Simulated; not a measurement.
# Ge2Al2Er, r2SCAN: a self-consistent calculation at fixed positions

Program: an electronic-structure code (development build), plane waves with its own PAW datasets. The cell is a known structure type with other elements put in, then strained and with its atoms displaced. It was generated, and needn't be a real material.

## Input

Lengths are in Å, energies in eV and positions fractional. Keys for the starting density, mixing and convergence are left out.

```yaml
crystal:
  lattice:
    - [2.053404, 3.561841, 0.008833]
    - [-2.071602, 3.572347, -0.006864]
    - [0.025121, 0.00182, 6.668329]
  atoms:
    - { symbol: Ge, position: [0.312819, 0.272863, 0.24119] }
    - { symbol: Ge, position: [0.642426, 0.625129, 0.700793] }
    - { symbol: Al, position: [0.367252, 0.331838, 0.647183] }
    - { symbol: Al, position: [0.670318, 0.63378, 0.361375] }
    - { symbol: Er, position: [0.019314, 0.964787, 0.010167] }
kpoints:
  mp_grid: { grid: [5, 5, 3], shift: [0.0, 0.5, 0.0] }
magnetization:
  spin_polarized: false
scf:
  occupations: { method: fermi_dirac }
  lower_state_search: standard
hamiltonian:
  pseudopotentials: { kind: paw }
  xc: r2scan
basis:
  ecutwfc: 500
```

## Result

- Free energy: -21784.1845 eV per cell, -4356.8369 eV per atom (its zero depends on the PAW datasets)
- Energy extrapolated to zero smearing: -21783.9940 eV per cell
- Valence electrons: 56
- k-points at the start of the run: 38
- Spin: not polarised

Electrons near each atom are the smooth valence density's integral over a sphere (radii in Å: Ge 1.40, Al 1.40, Er 1.40). The spheres may overlap, only waves up to 11 Å⁻¹ are summed, and the values aren't ionic charges.

| Atom | Electrons |
|---|---|
| Ge 1 | 13.39 |
| Ge 2 | 13.58 |
| Al 3 | 2.44 |
| Al 4 | 2.37 |
| Er 5 | 20.06 |

Long-wave Fourier components of the smooth valence density, as its integral over the cell times exp(-iG·r), in electrons:

| h k l | d, Å | Re | Im |
|---|---|---|---|
| 0 0 1 | 6.668 | 13.9 | -1.79 |
| 0 1 0 | 3.579 | 5.51 | 0.39 |
| 1 1 0 | 3.567 | 5.08 | -3.61 |
| 1 0 0 | 3.563 | 4.09 | -3.37 |
| 0 0 2 | 3.334 | -3.69 | -9.14 |
| 0 1 -1 | 3.162 | 33.0 | 6.80 |
| 1 0 1 | 3.151 | 0.89 | -8.03 |
| 1 1 1 | 3.146 | 28.8 | 11.5 |
| 0 1 1 | 3.145 | 1.37 | -5.66 |
| 1 1 -1 | 3.145 | 1.08 | -1.76 |
| 1 0 -1 | 3.134 | 33.0 | -1.61 |
| 0 1 -2 | 2.447 | 15.5 | 4.14 |
| 1 0 2 | 2.443 | 22.6 | 2.83 |
| 1 1 2 | 2.437 | 16.2 | 3.50 |

This state isn't known to be the ground state.
